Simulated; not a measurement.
# O2LiCr, a composed functional: a self-consistent calculation at fixed positions

Program: an electronic-structure code (development build), plane waves with its own PAW datasets. The cell is strained, with displaced atoms. It was generated, and needn't be a real material.

## Input

Lengths are in Å, energies in eV and positions fractional. Keys for the starting density, mixing and convergence are left out.

```yaml
crystal:
  lattice:
    - [2.787464, -0.004395, -0.046679]
    - [-1.397539, 2.51308, 0.05695]
    - [-0.074864, -1.609564, 4.725468]
  atoms:
    - { symbol: O, position: [0.194921, 0.511929, 0.749598] }
    - { symbol: O, position: [0.731635, 0.501476, 0.259834] }
    - { symbol: Li, position: [0.004002, 0.014824, 0.963246] }
    - { symbol: Cr, position: [0.471251, 0.003927, 0.527774], spin: 3.0 }
kpoints:
  mp_grid: { grid: [5, 5, 2], shift: [0, 0, 0] }
magnetization:
  spin_polarized: true
scf:
  occupations: { method: fermi_dirac, width: 0.0197 }
hamiltonian:
  pseudopotentials: { kind: paw }
  xc:
    exchange: hjs_pbesol
    correlation: pbesol
    exx: { coeff: 0.185, omega: 0.166 }
basis:
  ecutwfc: 420
```

## Result

The hybrid ran on the mesh above. Its free energy and density were then corrected to a 7×7×4 mesh, by adding the change that a PBEsol run showed between the two meshes.

- Free energy: -4685.5007 eV per cell, -1171.3752 eV per atom (its zero depends on the PAW datasets)
- Valence electrons: 29
- k-points at the start of the run: 26
- Spin: collinear
- Total spin moment of the cell: about 3.0 μB

Electrons near each atom are the smooth valence density's integral over a sphere (radii in Å: O 0.95, Li 1.40, Cr 1.40). The spheres may overlap, only waves up to 11 Å⁻¹ are summed, and the values aren't ionic charges. The spin moments are the program's own, from other spheres that don't overlap.

| Atom | Electrons | Spin moment, μB |
|---|---|---|
| O 1 | 5.86 | 0.05 |
| O 2 | 5.70 | 0.02 |
| Li 3 | 4.04 | 0.00 |
| Cr 4 | 14.21 | 2.35 |

Long-wave Fourier components of the smooth valence density, as the integral over the cell of the density times exp(-iG·r), in electrons:

| h k l | d, Å | Re | Im |
|---|---|---|---|
| 0 0 1 | 4.745 | -9.39 | 2.49 |
| 0 1 -1 | 2.461 | -5.86 | -1.72 |
| 1 -1 0 | 2.421 | -7.20 | -1.78 |
| 1 0 0 | 2.393 | -5.21 | -1.30 |
| 0 1 0 | 2.388 | 2.01 | -0.02 |
| 0 0 2 | 2.372 | 1.42 | -1.51 |
| 1 0 -1 | 2.314 | 1.76 | 0.36 |
| 1 -1 1 | 2.278 | 2.28 | -0.99 |
| 1 -1 -1 | 2.052 | 13.8 | 4.16 |
| 0 1 -2 | 2.026 | 13.8 | 1.46 |
| 1 0 1 | 1.994 | 13.9 | 1.53 |
| 0 1 1 | 1.908 | -4.75 | 1.41 |
| 1 0 -2 | 1.865 | -4.31 | -3.84 |
| 1 -1 2 | 1.815 | -3.54 | 1.77 |

This state isn't known to be the ground state. The atoms' spin moments are those before the correction to the finer mesh. A hybrid can settle in a wrong state on a partly filled d or f shell, so these values are doubtful.
